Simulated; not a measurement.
# NiCa11O12, PBE +U: a self-consistent calculation at fixed positions

Program: an electronic-structure code (development build), plane waves with its own PAW datasets. The cell is a crystal's, with a point defect. It was generated, and needn't be a real material.

## Input

Lengths are in Å, energies in eV and positions fractional. Keys for the starting density, mixing and convergence are left out.

```yaml
crystal:
  lattice:
    - [0.0, 4.80100932, 4.80100932]
    - [4.80100932, 0.0, 4.80100932]
    - [7.20151398, 7.20151398, 0.0]
  atoms:
    - { symbol: Ni, position: [0.0, 0.0, 0.0], spin: 2.0 }
    - { symbol: Ca, position: [0.0, 0.0, 0.333333333] }
    - { symbol: Ca, position: [0.0, 0.0, 0.666666667] }
    - { symbol: Ca, position: [0.0, 0.5, 0.0] }
    - { symbol: Ca, position: [0.0, 0.5, 0.333333333] }
    - { symbol: Ca, position: [0.0, 0.5, 0.666666667] }
    - { symbol: Ca, position: [0.5, 0.0, 0.0] }
    - { symbol: Ca, position: [0.5, 0.0, 0.333333333] }
    - { symbol: Ca, position: [0.5, 0.0, 0.666666667] }
    - { symbol: Ca, position: [0.5, 0.5, 0.0] }
    - { symbol: Ca, position: [0.5, 0.5, 0.333333333] }
    - { symbol: Ca, position: [0.5, 0.5, 0.666666667] }
    - { symbol: O, position: [0.25, 0.25, 0.166666667] }
    - { symbol: O, position: [0.25, 0.25, 0.5] }
    - { symbol: O, position: [0.254130008, 0.254130008, 0.830579994] }
    - { symbol: O, position: [0.254130008, 0.745869992, 0.169420006] }
    - { symbol: O, position: [0.25, 0.75, 0.5] }
    - { symbol: O, position: [0.254130008, 0.745869992, 0.830579994] }
    - { symbol: O, position: [0.745869992, 0.254130008, 0.169420006] }
    - { symbol: O, position: [0.75, 0.25, 0.5] }
    - { symbol: O, position: [0.745869992, 0.254130008, 0.830579994] }
    - { symbol: O, position: [0.745869992, 0.745869992, 0.169420006] }
    - { symbol: O, position: [0.75, 0.75, 0.5] }
    - { symbol: O, position: [0.75, 0.75, 0.833333333] }
kpoints:
  mp_grid: { grid: [3, 3, 2], shift: [0.0, 0.0, 0.5] }
magnetization:
  spin_polarized: true
scf:
  occupations: { method: fermi_dirac, width: 0.0709 }
hamiltonian:
  pseudopotentials: { kind: paw }
  xc: pbe
  hubbard:
    projectors: all-electron-ortho-atomic
    sites: [{ species: Ni, l: d, u_eff: 6.29 }]
basis:
  ecutwfc: 420
```

## Result

- Free energy: -32668.8825 eV per cell, -1361.2034 eV per atom (its zero depends on the PAW datasets)
- Energy extrapolated to zero smearing: -32668.8825 eV per cell
- Valence electrons: 200
- k-points at the start of the run: 6
- Spin: collinear
- Total spin moment of the cell: about 2.0 μB

Electrons near each atom are the smooth valence density's integral over a sphere (radii in Å: Ni 1.38, Ca 1.40, O 0.95). The spheres may overlap, only waves up to 11 Å⁻¹ are summed, and the values aren't ionic charges. The spin moments are the program's own, from other spheres that don't overlap.

| Atom | Electrons | Spin moment, μB |
|---|---|---|
| Ni 1 | 16.70 | 1.76 |
| Ca 2 | 8.66 | 0.00 |
| Ca 3 | 8.66 | 0.00 |
| Ca 4 | 8.65 | 0.00 |
| Ca 5 | 8.66 | 0.00 |
| Ca 6 | 8.66 | 0.00 |
| Ca 7 | 8.65 | 0.00 |
| Ca 8 | 8.66 | 0.00 |
| Ca 9 | 8.66 | 0.00 |
| Ca 10 | 8.66 | 0.00 |
| Ca 11 | 8.70 | 0.00 |
| Ca 12 | 8.70 | 0.00 |
| O 13 | 5.67 | 0.00 |
| O 14 | 5.67 | 0.00 |
| O 15 | 5.63 | 0.03 |
| O 16 | 5.63 | 0.03 |
| O 17 | 5.67 | 0.00 |
| O 18 | 5.63 | 0.03 |
| O 19 | 5.63 | 0.03 |
| O 20 | 5.67 | 0.00 |
| O 21 | 5.63 | 0.03 |
| O 22 | 5.63 | 0.03 |
| O 23 | 5.67 | 0.00 |
| O 24 | 5.67 | 0.00 |

Eigenvalues of the Hubbard occupation matrices (spin up; spin down):

- Ni 1 3d: 1.00 1.00 1.00 1.00 1.00; 0.12 0.12 1.00 1.00 1.00

Long-wave Fourier components of the smooth valence density, as its integral over the cell times exp(-iG·r), in electrons:

| h k l | d, Å | Re | Im |
|---|---|---|---|
| 0 0 1 | 8.316 | 7.52 | 0.00 |
| 1 1 1 | 5.880 | 7.40 | 0.00 |
| 0 1 0 | 5.544 | 7.21 | 0.00 |
| 0 1 1 | 5.544 | 7.72 | 0.00 |
| 1 0 0 | 5.544 | 7.21 | 0.00 |
| 1 0 1 | 5.544 | 7.72 | 0.00 |
| 1 1 2 | 4.801 | 7.26 | 0.00 |
| 1 1 0 | 4.801 | 8.02 | 0.00 |
| 0 0 2 | 4.158 | 7.12 | 0.00 |
| 0 1 2 | 4.034 | 8.17 | 0.00 |
| 0 1 -1 | 4.034 | 7.53 | 0.00 |
| 1 0 2 | 4.034 | 8.17 | 0.00 |
| 1 0 -1 | 4.034 | 7.53 | 0.00 |
| 1 1 3 | 3.395 | 7.90 | 0.00 |

This state isn't known to be the ground state.
